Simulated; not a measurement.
# Ni4Zn4H, PBE: a self-consistent calculation at fixed positions

Program: an electronic-structure code (development build), plane waves with its own PAW datasets. The cell is a crystal's, with a point defect. It was generated, and needn't be a real material.

## Input

Lengths are in Å, energies in eV and positions fractional. Keys for the starting density, mixing and convergence are left out.

```yaml
crystal:
  lattice:
    - [2.964525, 3.018805, -2.941333]
    - [-2.95102, 2.933464, 2.869496]
    - [2.948688, -0.029166, 2.89633]
  atoms:
    - { symbol: Ni, position: [0.996202, 0.986562, 0.00681] }
    - { symbol: Ni, position: [0.493689, 0.506555, 0.021987] }
    - { symbol: Ni, position: [0.755396, 0.242915, 0.496006] }
    - { symbol: Ni, position: [0.251465, 0.734218, 0.507102] }
    - { symbol: Zn, position: [0.27196, 0.269453, 0.489044] }
    - { symbol: Zn, position: [0.775244, 0.773961, 0.509421] }
    - { symbol: Zn, position: [0.529144, 0.011128, 0.009744] }
    - { symbol: Zn, position: [0.985852, 0.493456, 0.005631] }
    - { symbol: H, position: [0.287023, 0.213572, 0.907856] }
kpoints:
  mp_grid: { grid: [4, 4, 4], shift: [0.5, 0.5, 0.5] }
magnetization:
  spin_polarized: true
scf:
  occupations: { method: fermi_dirac }
hamiltonian:
  pseudopotentials: { kind: paw }
  xc: pbe
basis:
  ecutwfc: 420
```

## Result

- Free energy: -36651.9197 eV per cell, -4072.4355 eV per atom (its zero depends on the PAW datasets)
- Energy extrapolated to zero smearing: -36651.8484 eV per cell
- Valence electrons: 121
- k-points at the start of the run: 32
- Spin: collinear, with every site's spin moment under 0.01 μB

Electrons near each atom are the smooth valence density's integral over a sphere (radii in Å: Ni 1.38, Zn 1.40, H 0.66). The spheres may overlap, only waves up to 11 Å⁻¹ are summed, and the values aren't ionic charges.

| Atom | Electrons |
|---|---|
| Ni 1 | 17.90 |
| Ni 2 | 17.93 |
| Ni 3 | 17.77 |
| Ni 4 | 17.70 |
| Zn 5 | 11.67 |
| Zn 6 | 11.60 |
| Zn 7 | 11.66 |
| Zn 8 | 11.60 |
| H 9 | 0.76 |

Long-wave Fourier components of the smooth valence density, as the integral over the cell of the density times exp(-iG·r), in electrons:

| h k l | d, Å | Re | Im |
|---|---|---|---|
| 1 0 0 | 4.882 | 0.57 | 1.70 |
| 0 1 0 | 4.788 | -0.47 | -0.02 |
| 1 -1 0 | 4.145 | 0.80 | 3.27 |
| 0 0 1 | 4.132 | 0.49 | -3.11 |
| 0 1 -1 | 3.163 | 2.36 | -0.93 |
| 1 0 -1 | 3.156 | -0.68 | -0.01 |
| 1 0 1 | 3.152 | -0.11 | 3.22 |
| 0 1 1 | 3.095 | -0.95 | 1.58 |
| 1 1 0 | 2.975 | 21.0 | 8.62 |
| 1 -1 1 | 2.953 | 21.2 | -3.42 |
| 1 -1 -1 | 2.900 | 20.5 | -0.11 |
| 2 -1 0 | 2.526 | -0.37 | -5.68 |
| 1 -2 0 | 2.487 | 1.61 | -2.57 |
| 2 0 0 | 2.441 | -0.45 | 5.83 |

This state isn't known to be the ground state.
